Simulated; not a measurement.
# Y2C2Br2, HSE06: a self-consistent calculation at fixed positions

Program: an electronic-structure code (development build), plane waves with its own PAW datasets. The cell is a known structure type with other elements put in, at an estimated volume. It was generated, and needn't be a real material.

## Input

Lengths are in Å, energies in eV and positions fractional. Keys for the starting density, mixing and convergence are left out.

```yaml
crystal:
  lattice:
    - [0.0, 3.647512, 0.0]
    - [3.384279, -1.823756, 0.0]
    - [0.510699, 0.0, -9.810278]
  atoms:
    - { symbol: "Y", position: [0.147, 0.294, 0.864] }
    - { symbol: "Y", position: [0.853, 0.706, 0.136] }
    - { symbol: C, position: [0.42366, 0.84732, 0.9694] }
    - { symbol: C, position: [0.57634, 0.15268, 0.0306] }
    - { symbol: Br, position: [0.1707, 0.3414, 0.3324] }
    - { symbol: Br, position: [0.8293, 0.6586, 0.6676] }
kpoints:
  mp_grid: { grid: [3, 3, 1], shift: [0, 0, 0] }
magnetization:
  spin_polarized: false
scf:
  occupations: { method: fermi_dirac, width: 0.0763 }
hamiltonian:
  pseudopotentials: { kind: paw }
  xc: hse06
basis:
  ecutwfc: 420
```

## Result

The hybrid ran on the mesh above. Its free energy and density were then corrected to a 6×5×2 mesh, by adding the change that a PBE run showed between the two meshes.

- Free energy: -13780.3836 eV per cell, -2296.7306 eV per atom (its zero depends on the PAW datasets)
- Valence electrons: 44
- k-points at the start of the run: 4
- Spin: not polarised

Electrons near each atom are the smooth valence density's integral over a sphere (radii in Å: Y 1.40, C 1.06, Br 1.40). The spheres may overlap, only waves up to 11 Å⁻¹ are summed, and the values aren't ionic charges.

| Atom | Electrons |
|---|---|
| Y 1 | 9.10 |
| Y 2 | 9.10 |
| C 3 | 4.61 |
| C 4 | 4.61 |
| Br 5 | 6.16 |
| Br 6 | 6.16 |

Long-wave Fourier components of the smooth valence density, as its integral over the cell times exp(-iG·r), in electrons:

| h k l | d, Å | Re | Im |
|---|---|---|---|
| 0 0 1 | 9.810 | 14.3 | 0.00 |
| 0 0 2 | 4.905 | -1.04 | 0.00 |
| 0 1 0 | 3.380 | -4.16 | 0.00 |
| 0 0 3 | 3.270 | 1.47 | 0.00 |
| 0 1 1 | 3.248 | 4.98 | 0.00 |
| 1 0 0 | 3.210 | 5.35 | 0.00 |
| 1 -1 0 | 3.210 | 5.35 | 0.00 |
| 0 1 -1 | 3.145 | -0.17 | 0.00 |
| 1 0 1 | 3.073 | 0.96 | 0.00 |
| 1 -1 -1 | 3.073 | 0.97 | 0.00 |
| 1 0 -1 | 3.029 | -3.73 | 0.00 |
| 1 -1 1 | 3.029 | -3.75 | 0.00 |
| 0 1 2 | 2.853 | 15.7 | 0.00 |
| 0 1 -2 | 2.718 | -6.88 | 0.00 |

This state isn't known to be the ground state.
